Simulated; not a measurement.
# Mo2Hg4, r2SCAN: a self-consistent calculation at fixed positions

Program: an electronic-structure code (development build), plane waves with its own PAW datasets. The cell is a known structure type with other elements put in, then strained and with its atoms displaced. It was generated, and needn't be a real material.

## Input

Lengths are in Å, energies in eV and positions fractional. Keys for the starting density, mixing and convergence are left out.

```yaml
crystal:
  lattice:
    - [-3.08464, 3.089101, 2.645957]
    - [3.085534, -3.090952, 2.649166]
    - [3.085205, 3.091517, -2.648121]
  atoms:
    - { symbol: Mo, position: [0.262571, 0.223275, 0.000861] }
    - { symbol: Mo, position: [0.7315, 0.771174, 0.002516] }
    - { symbol: Hg, position: [0.69511, 0.198944, 0.848625] }
    - { symbol: Hg, position: [0.145767, 0.347706, 0.497272] }
    - { symbol: Hg, position: [0.384042, 0.883516, 0.193514] }
    - { symbol: Hg, position: [0.851086, 0.649285, 0.469829] }
kpoints:
  mp_grid: { grid: [5, 5, 4], shift: [0.5, 0.5, 0.0] }
magnetization:
  spin_polarized: false
scf:
  occupations: { method: fermi_dirac, width: 0.0148 }
  lower_state_search: "off"
hamiltonian:
  pseudopotentials: { kind: paw }
  xc: r2scan
basis:
  ecutwfc: 500
```

## Result

- Free energy: -65239.0904 eV per cell, -10873.1817 eV per atom (its zero depends on the PAW datasets)
- Energy extrapolated to zero smearing: -65239.0886 eV per cell
- Valence electrons: 108
- k-points at the start of the run: 51
- Spin: not polarised

Electrons near each atom are the smooth valence density's integral over a sphere (radii in Å: Mo 1.40, Hg 1.40). The spheres may overlap, only waves up to 11 Å⁻¹ are summed, and the values aren't ionic charges.

| Atom | Electrons |
|---|---|
| Mo 1 | 13.11 |
| Mo 2 | 13.13 |
| Hg 3 | 19.02 |
| Hg 4 | 18.98 |
| Hg 5 | 19.06 |
| Hg 6 | 19.00 |

Long-wave Fourier components of the smooth valence density, as its integral over the cell times exp(-iG·r), in electrons:

| h k l | d, Å | Re | Im |
|---|---|---|---|
| 0 0 1 | 4.367 | 4.22 | -5.40 |
| 1 -1 0 | 4.367 | -1.90 | -0.30 |
| 0 1 -1 | 4.023 | 3.80 | 0.47 |
| 1 0 0 | 4.020 | -0.14 | 4.32 |
| 0 1 0 | 4.019 | 1.34 | -4.37 |
| 1 0 -1 | 4.018 | -8.01 | 0.19 |
| 1 -1 1 | 3.090 | -5.74 | 0.23 |
| 1 -1 -1 | 3.085 | -2.16 | -0.96 |
| 1 1 -1 | 2.648 | 29.4 | -10.6 |
| 1 -2 1 | 2.450 | 34.5 | 3.16 |
| 0 1 -2 | 2.450 | -27.5 | 1.72 |
| 1 0 1 | 2.449 | -30.7 | 6.34 |
| 2 -1 0 | 2.449 | 26.5 | -2.60 |
| 1 -2 0 | 2.448 | -25.2 | -2.79 |

This state isn't known to be the ground state.
